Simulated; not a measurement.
# Si2Te4, r2SCAN with spin-orbit coupling: a self-consistent calculation at fixed positions

Program: an electronic-structure code (development build), plane waves with its own PAW datasets. The cell is strained, with displaced atoms. It was generated, and needn't be a real material.

## Input

Lengths are in Å, energies in eV and positions fractional. Keys for the starting density, mixing and convergence are left out.

```yaml
crystal:
  lattice:
    - [6.545799, 3.719474, -0.011507]
    - [-2.192623, 3.73799, -0.01156]
    - [4.2e-05, -0.020903, 6.859832]
  atoms:
    - { symbol: Si, position: [0.004422, 0.031173, 0.999046] }
    - { symbol: Si, position: [0.491427, 0.49032, 0.009749] }
    - { symbol: Te, position: [0.153706, 0.478574, 0.264922] }
    - { symbol: Te, position: [0.667189, 0.017235, 0.281705] }
    - { symbol: Te, position: [0.315769, 0.037721, 0.732463] }
    - { symbol: Te, position: [0.849606, 0.508173, 0.727692] }
kpoints:
  mp_grid: { grid: [3, 4, 3], shift: [0.5, 0.5, 0.5] }
magnetization:
  noncollinear: true
  spin_orbit: true
scf:
  occupations: { method: fermi_dirac }
hamiltonian:
  pseudopotentials: { kind: paw_fr }
  xc: r2scan
basis:
  ecutwfc: 500
```

## Result

- Free energy: -29208.2567 eV per cell, -4868.0428 eV per atom (its zero depends on the PAW datasets)
- Energy extrapolated to zero smearing: -29208.1670 eV per cell
- Valence electrons: 72
- k-points at the start of the run: 18
- Spin: spinor wavefunctions, with every site's spin moment under 0.01 μB

Electrons near each atom are the smooth valence density's integral over a sphere (radii in Å: Si 1.40, Te 1.40). The spheres may overlap, only waves up to 11 Å⁻¹ are summed, and the values aren't ionic charges.

| Atom | Electrons |
|---|---|
| Si 1 | 2.68 |
| Si 2 | 2.59 |
| Te 3 | 13.91 |
| Te 4 | 13.88 |
| Te 5 | 13.90 |
| Te 6 | 13.88 |

Long-wave Fourier components of the smooth valence density, as its integral over the cell times exp(-iG·r), in electrons:

| h k l | d, Å | Re | Im |
|---|---|---|---|
| 1 0 0 | 7.528 | 3.69 | -1.12 |
| 0 0 1 | 6.860 | -1.60 | -0.04 |
| 1 0 -1 | 5.078 | -1.69 | -3.06 |
| 1 0 1 | 5.063 | 1.92 | -0.09 |
| 0 1 0 | 4.333 | -0.32 | -5.63 |
| 1 -1 0 | 3.778 | -16.3 | -1.11 |
| 2 0 0 | 3.764 | -17.3 | -1.18 |
| 1 1 0 | 3.733 | -22.3 | 0.71 |
| 0 1 -1 | 3.672 | -0.14 | 0.21 |
| 0 1 1 | 3.655 | -1.40 | 0.17 |
| 0 0 2 | 3.430 | -37.3 | 0.68 |
| 1 -1 1 | 3.314 | 40.2 | 3.13 |
| 1 -1 -1 | 3.305 | -30.3 | -3.11 |
| 2 0 -1 | 3.304 | 39.7 | 1.97 |

This state isn't known to be the ground state.
